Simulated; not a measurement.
# Pb4Cl8, PBEsol: a self-consistent calculation at fixed positions

Program: an electronic-structure code (development build), plane waves with its own PAW datasets. The cell is a slab in vacuum. It was generated, and needn't be a real material.

## Input

Lengths are in Å, energies in eV and positions fractional. Keys for the starting density, mixing and convergence are left out.

```yaml
crystal:
  lattice:
    - [7.55302, 0.0, 0.0]
    - [-0.129368, -8.950341, 0.0]
    - [0.0, 0.0, 17.94621181]
  atoms:
    - { symbol: Pb, position: [0.269382, 0.096943, 0.55887712] }
    - { symbol: Pb, position: [0.731586, 0.906343, 0.43491909] }
    - { symbol: Pb, position: [0.237674, 0.59566, 0.43791139] }
    - { symbol: Pb, position: [0.763673, 0.421764, 0.56937001] }
    - { symbol: Cl, position: [0.87455, 0.086473, 0.56632108] }
    - { symbol: Cl, position: [0.138289, 0.945174, 0.43157373] }
    - { symbol: Cl, position: [0.650649, 0.567844, 0.43529717] }
    - { symbol: Cl, position: [0.355846, 0.446453, 0.5563453] }
    - { symbol: Cl, position: [0.468175, 0.838604, 0.55688005] }
    - { symbol: Cl, position: [0.5321, 0.166923, 0.43062999] }
    - { symbol: Cl, position: [0.030485, 0.341431, 0.43695147] }
    - { symbol: Cl, position: [0.994782, 0.671705, 0.56060571] }
kpoints:
  mp_grid: { grid: [3, 2, 1], shift: [0.0, 0.0, 0.0] }
magnetization:
  spin_polarized: false
scf:
  occupations: { method: fermi_dirac }
hamiltonian:
  pseudopotentials: { kind: paw }
  xc: pbesol
basis:
  ecutwfc: 420
efield:
  axis: 3
  dipole_correction: true
```

## Result

- Free energy: -55516.7018 eV per cell, -4626.3918 eV per atom (its zero depends on the PAW datasets)
- Energy extrapolated to zero smearing: -55516.7018 eV per cell
- Valence electrons: 112
- k-points at the start of the run: 4
- Spin: not polarised

Electrons near each atom are the smooth valence density's integral over a sphere (radii in Å: Pb 1.40, Cl 1.28). The spheres may overlap, only waves up to 11 Å⁻¹ are summed, and the values aren't ionic charges.

| Atom | Electrons |
|---|---|
| Pb 1 | 11.73 |
| Pb 2 | 11.70 |
| Pb 3 | 11.77 |
| Pb 4 | 11.70 |
| Cl 5 | 6.13 |
| Cl 6 | 6.13 |
| Cl 7 | 6.13 |
| Cl 8 | 6.16 |
| Cl 9 | 6.14 |
| Cl 10 | 6.12 |
| Cl 11 | 6.13 |
| Cl 12 | 6.13 |

Long-wave Fourier components of the smooth valence density, as its integral over the cell times exp(-iG·r), in electrons:

| h k l | d, Å | Re | Im |
|---|---|---|---|
| 0 0 1 | 17.946 | -101 | -0.97 |
| 0 0 2 | 8.973 | 72.0 | 1.43 |
| 0 1 0 | 8.950 | -0.96 | 0.46 |
| 0 1 1 | 8.009 | 6.60 | -1.71 |
| 0 1 -1 | 8.009 | -4.80 | 0.53 |
| 1 0 0 | 7.552 | 0.24 | -1.24 |
| 1 0 1 | 6.961 | -0.30 | 2.33 |
| 1 0 -1 | 6.961 | 0.12 | 0.89 |
| 0 1 2 | 6.337 | -10.7 | 2.59 |
| 0 1 -2 | 6.337 | 9.29 | -0.82 |
| 0 0 3 | 5.982 | -34.1 | -1.14 |
| 1 -1 0 | 5.814 | -2.09 | -0.05 |
| 1 0 2 | 5.778 | -0.18 | -3.57 |
| 1 0 -2 | 5.778 | -0.36 | -1.43 |

This state isn't known to be the ground state.
